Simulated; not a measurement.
# Zr6Ga4, r2SCANh: a self-consistent calculation at fixed positions

Program: an electronic-structure code (development build), plane waves with its own PAW datasets. The cell matches entry 1522710 of the Crystallography Open Database, at 1.041 times its volume per atom.

## Input

Lengths are in Å, energies in eV and positions fractional. Keys for the starting density, mixing and convergence are left out.

```yaml
crystal:
  lattice:
    - [7.448073, 0.0, 0.0]
    - [0.0, 7.448073, 0.0]
    - [0.0, 0.0, 3.741772]
  atoms:
    - { symbol: Zr, position: [0.0, 0.0, 0.0] }
    - { symbol: Zr, position: [0.5, 0.5, 0.0] }
    - { symbol: Zr, position: [0.18, 0.68, 0.5] }
    - { symbol: Zr, position: [0.32, 0.18, 0.5] }
    - { symbol: Zr, position: [0.82, 0.32, 0.5] }
    - { symbol: Zr, position: [0.68, 0.82, 0.5] }
    - { symbol: Ga, position: [0.38, 0.88, 0.0] }
    - { symbol: Ga, position: [0.12, 0.38, 0.0] }
    - { symbol: Ga, position: [0.62, 0.12, 0.0] }
    - { symbol: Ga, position: [0.88, 0.62, 0.0] }
kpoints:
  mp_grid: { grid: [1, 1, 3], shift: [0, 0, 0] }
magnetization:
  spin_polarized: false
scf:
  occupations: { method: cold, width: 0.0863 }
hamiltonian:
  pseudopotentials: { kind: paw }
  xc: r2scanh
basis:
  ecutwfc: 500
```

## Result

The hybrid ran on the mesh above. Its free energy and density were then corrected to a 3×3×5 mesh, by adding the change that an r2SCAN run showed between the two meshes.

- Free energy: -40333.8349 eV per cell, -4033.3835 eV per atom (its zero depends on the PAW datasets)
- Valence electrons: 124
- k-points at the start of the run: 2
- Spin: not polarised

Electrons near each atom are the smooth valence density's integral over a sphere (radii in Å: Zr 1.40, Ga 1.40). The spheres may overlap, only waves up to 11 Å⁻¹ are summed, and the values aren't ionic charges.

| Atom | Electrons |
|---|---|
| Zr 1 | 9.88 |
| Zr 2 | 9.88 |
| Zr 3 | 9.87 |
| Zr 4 | 9.87 |
| Zr 5 | 9.87 |
| Zr 6 | 9.87 |
| Ga 7 | 12.35 |
| Ga 8 | 12.35 |
| Ga 9 | 12.35 |
| Ga 10 | 12.35 |

Long-wave Fourier components of the smooth valence density, as its integral over the cell times exp(-iG·r), in electrons:

| h k l | d, Å | Re | Im |
|---|---|---|---|
| 1 1 0 | 5.267 | -12.4 | 0.00 |
| 1 -1 0 | 5.267 | -12.4 | 0.00 |
| 0 0 1 | 3.742 | 26.0 | 0.00 |
| 0 2 0 | 3.724 | -1.55 | 0.00 |
| 2 0 0 | 3.724 | -1.55 | 0.00 |
| 1 2 0 | 3.331 | 8.10 | 0.00 |
| 1 -2 0 | 3.331 | -8.10 | 0.00 |
| 2 1 0 | 3.331 | -8.10 | 0.00 |
| 2 -1 0 | 3.331 | 8.10 | 0.00 |
| 1 1 1 | 3.050 | -3.34 | 0.00 |
| 1 1 -1 | 3.050 | -3.34 | 0.00 |
| 1 -1 1 | 3.050 | -3.34 | 0.00 |
| 1 -1 -1 | 3.050 | -3.34 | 0.00 |
| 0 2 1 | 2.639 | 24.5 | 0.00 |

This state isn't known to be the ground state.
